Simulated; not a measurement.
# IrSi, PBEsol with spin-orbit coupling: a self-consistent calculation at fixed positions

Program: an electronic-structure code (development build), plane waves with its own PAW datasets. The cell is a known structure type with other elements put in, at an estimated volume. It was generated, and needn't be a real material.

## Input

Lengths are in Å, energies in eV and positions fractional. Keys for the starting density, mixing and convergence are left out.

```yaml
crystal:
  lattice:
    - [2.938055, 0.0, 0.0]
    - [0.0, 2.938055, 0.0]
    - [0.0, 0.0, 2.938055]
  atoms:
    - { symbol: Ir, position: [0.5, 0.5, 0.5] }
    - { symbol: Si, position: [0.0, 0.0, 0.0] }
kpoints:
  mp_grid: { grid: [6, 6, 6], shift: [0.0, 0.0, 0.0] }
magnetization:
  noncollinear: true
  spin_orbit: true
scf:
  occupations: { method: fermi_dirac }
hamiltonian:
  pseudopotentials: { kind: paw_fr }
  xc: pbesol
basis:
  ecutwfc: 420
```

## Result

- Free energy: -12452.3537 eV per cell, -6226.1768 eV per atom (its zero depends on the PAW datasets)
- Energy extrapolated to zero smearing: -12452.3220 eV per cell
- Valence electrons: 21
- k-points at the start of the run: 20
- Spin: spinor wavefunctions, with every site's spin moment under 0.01 μB

Electrons near each atom are the smooth valence density's integral over a sphere (radii in Å: Ir 1.40, Si 1.40). The spheres may overlap, only waves up to 11 Å⁻¹ are summed, and the values aren't ionic charges.

| Atom | Electrons |
|---|---|
| Ir 1 | 16.39 |
| Si 2 | 4.00 |

Long-wave Fourier components of the smooth valence density, as the integral over the cell of the density times exp(-iG·r), in electrons:

| h k l | d, Å | Re | Im |
|---|---|---|---|
| 0 0 1 | 2.938 | -8.76 | 0.00 |
| 0 1 0 | 2.938 | -8.76 | 0.00 |
| 1 0 0 | 2.938 | -8.76 | 0.00 |
| 0 1 1 | 2.078 | 6.13 | 0.00 |
| 0 1 -1 | 2.078 | 6.13 | 0.00 |
| 1 0 1 | 2.078 | 6.13 | 0.00 |
| 1 0 -1 | 2.078 | 6.13 | 0.00 |
| 1 1 0 | 2.078 | 6.13 | 0.00 |
| 1 -1 0 | 2.078 | 6.13 | 0.00 |
| 1 1 1 | 1.696 | -4.15 | 0.00 |
| 1 1 -1 | 1.696 | -4.15 | 0.00 |
| 1 -1 1 | 1.696 | -4.15 | 0.00 |
| 1 -1 -1 | 1.696 | -4.15 | 0.00 |
| 0 0 2 | 1.469 | 2.47 | 0.00 |

This state isn't known to be the ground state.
